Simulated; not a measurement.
# SnMn3N, r2SCAN: a self-consistent calculation at fixed positions

Program: an electronic-structure code (development build), plane waves with its own PAW datasets. The cell is a slab in vacuum. It was generated, and needn't be a real material.

## Input

Lengths are in Å, energies in eV and positions fractional. Keys for the starting density, mixing and convergence are left out.

```yaml
crystal:
  lattice:
    - [3.997593, 0.0, 0.0]
    - [-0.032495, 3.765612, 0.0]
    - [0.0, 0.0, 19.11080105]
  atoms:
    - { symbol: Sn, position: [0.995977, 0.05165, 0.55405858] }
    - { symbol: Mn, position: [0.514246, 0.02391, 0.44615412], spin: 4.5 }
    - { symbol: Mn, position: [0.541505, 0.524057, 0.55522534], spin: 4.5 }
    - { symbol: Mn, position: [0.05159, 0.507822, 0.44674507], spin: 4.5 }
    - { symbol: "N", position: [0.480468, 0.529225, 0.44477466] }
kpoints:
  mp_grid: { grid: [5, 5, 1], shift: [0.5, 0.5, 0.0] }
magnetization:
  spin_polarized: true
scf:
  occupations: { method: fermi_dirac, width: 0.1205 }
hamiltonian:
  pseudopotentials: { kind: paw }
  xc: r2scan
efield:
  axis: 3
  dipole_correction: true
basis:
  ecutwfc: 500
```

## Result

- Free energy: -18134.6289 eV per cell, -3626.9258 eV per atom (its zero depends on the PAW datasets)
- Energy extrapolated to zero smearing: -18134.5867 eV per cell
- Valence electrons: 64
- k-points at the start of the run: 13
- Spin: collinear
- Total spin moment of the cell: about 3.9 μB

Electrons near each atom are the smooth valence density's integral over a sphere (radii in Å: Sn 1.40, Mn 1.40, N 1.02). The spheres may overlap, only waves up to 11 Å⁻¹ are summed, and the values aren't ionic charges. The spin moments are the program's own, from other spheres that don't overlap.

| Atom | Electrons | Spin moment, μB |
|---|---|---|
| Sn 1 | 12.51 | -0.09 |
| Mn 2 | 14.91 | -3.04 |
| Mn 3 | 14.29 | 3.52 |
| Mn 4 | 14.96 | 2.85 |
| N 5 | 5.24 | -0.01 |

Long-wave Fourier components of the smooth valence density, as its integral over the cell times exp(-iG·r), in electrons:

| h k l | d, Å | Re | Im |
|---|---|---|---|
| 0 0 1 | 19.111 | -59.6 | -1.84 |
| 0 0 2 | 9.555 | 47.4 | 3.54 |
| 0 0 3 | 6.370 | -30.1 | -4.93 |
| 0 0 4 | 4.778 | 11.2 | 5.79 |
| 1 0 0 | 3.997 | -6.02 | 0.07 |
| 1 0 1 | 3.913 | 3.41 | 1.01 |
| 1 0 -1 | 3.913 | 7.83 | -1.11 |
| 0 0 5 | 3.822 | 6.31 | -5.96 |
| 0 1 0 | 3.766 | -6.23 | -1.83 |
| 0 1 1 | 3.695 | 6.14 | 2.20 |
| 0 1 -1 | 3.695 | 5.54 | 1.21 |
| 1 0 2 | 3.688 | -0.41 | -1.83 |
| 1 0 -2 | 3.688 | -8.52 | 1.86 |
| 0 1 2 | 3.503 | -5.25 | -2.21 |

This state isn't known to be the ground state.
